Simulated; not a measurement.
# BiKS2, a composed functional: a self-consistent calculation at fixed positions

Program: an electronic-structure code (development build), plane waves with its own PAW datasets. The cell matches entry 1559617 of the Crystallography Open Database, at 1.036 times its volume per atom.

## Input

Lengths are in Å, energies in eV and positions fractional. Keys for the starting density, mixing and convergence are left out.

```yaml
crystal:
  lattice:
    - [2.08924118, 1.20622204, 7.45207556]
    - [-2.08924118, 1.20622204, 7.45207556]
    - [0.0, -2.41244408, 7.45207556]
  atoms:
    - { symbol: Bi, position: [0.0, 0.0, 0.0] }
    - { symbol: K, position: [0.5, 0.5, 0.5] }
    - { symbol: S, position: [0.73773, 0.73773, 0.73773] }
    - { symbol: S, position: [0.26227, 0.26227, 0.26227] }
kpoints:
  mp_grid: { grid: [5, 5, 5], shift: [0.0, 0.0, 0.0] }
magnetization:
  spin_polarized: false
scf:
  occupations: { method: fermi_dirac, width: 0.0981 }
  lower_state_search: "off"
hamiltonian:
  pseudopotentials: { kind: paw }
  xc:
    exchange: { pbe: { weight: 1.0, kappa: 1.292, mu: 0.2329 } }
    correlation: pbe
basis:
  ecutwfc: 420
```

## Result

- Free energy: -15795.8650 eV per cell, -3948.9662 eV per atom (its zero depends on the PAW datasets)
- Energy extrapolated to zero smearing: -15795.8649 eV per cell
- Valence electrons: 36
- k-points at the start of the run: 19
- Spin: not polarised

Electrons near each atom are the smooth valence density's integral over a sphere (radii in Å: Bi 1.40, K 1.40, S 1.32). The spheres may overlap, only waves up to 11 Å⁻¹ are summed, and the values aren't ionic charges.

| Atom | Electrons |
|---|---|
| Bi 1 | 12.56 |
| K 2 | 7.85 |
| S 3 | 5.26 |
| S 4 | 5.26 |

Long-wave Fourier components of the smooth valence density, as the integral over the cell of the density times exp(-iG·r), in electrons:

| h k l | d, Å | Re | Im |
|---|---|---|---|
| 1 1 1 | 7.452 | 7.70 | 0.00 |
| 2 2 2 | 3.726 | 8.92 | 0.00 |
| 0 0 1 | 3.572 | 2.83 | 0.00 |
| 0 1 0 | 3.572 | 2.83 | 0.00 |
| 1 0 0 | 3.572 | 2.83 | 0.00 |
| 1 1 0 | 3.443 | 8.05 | 0.00 |
| 0 1 1 | 3.443 | 8.05 | 0.00 |
| 1 0 1 | 3.443 | 8.05 | 0.00 |
| 1 1 2 | 3.038 | 18.3 | 0.00 |
| 1 2 1 | 3.038 | 18.3 | 0.00 |
| 2 1 1 | 3.038 | 18.3 | 0.00 |
| 1 2 2 | 2.813 | 0.80 | 0.00 |
| 2 2 1 | 2.813 | 0.80 | 0.00 |
| 2 1 2 | 2.813 | 0.80 | 0.00 |

This state isn't known to be the ground state.
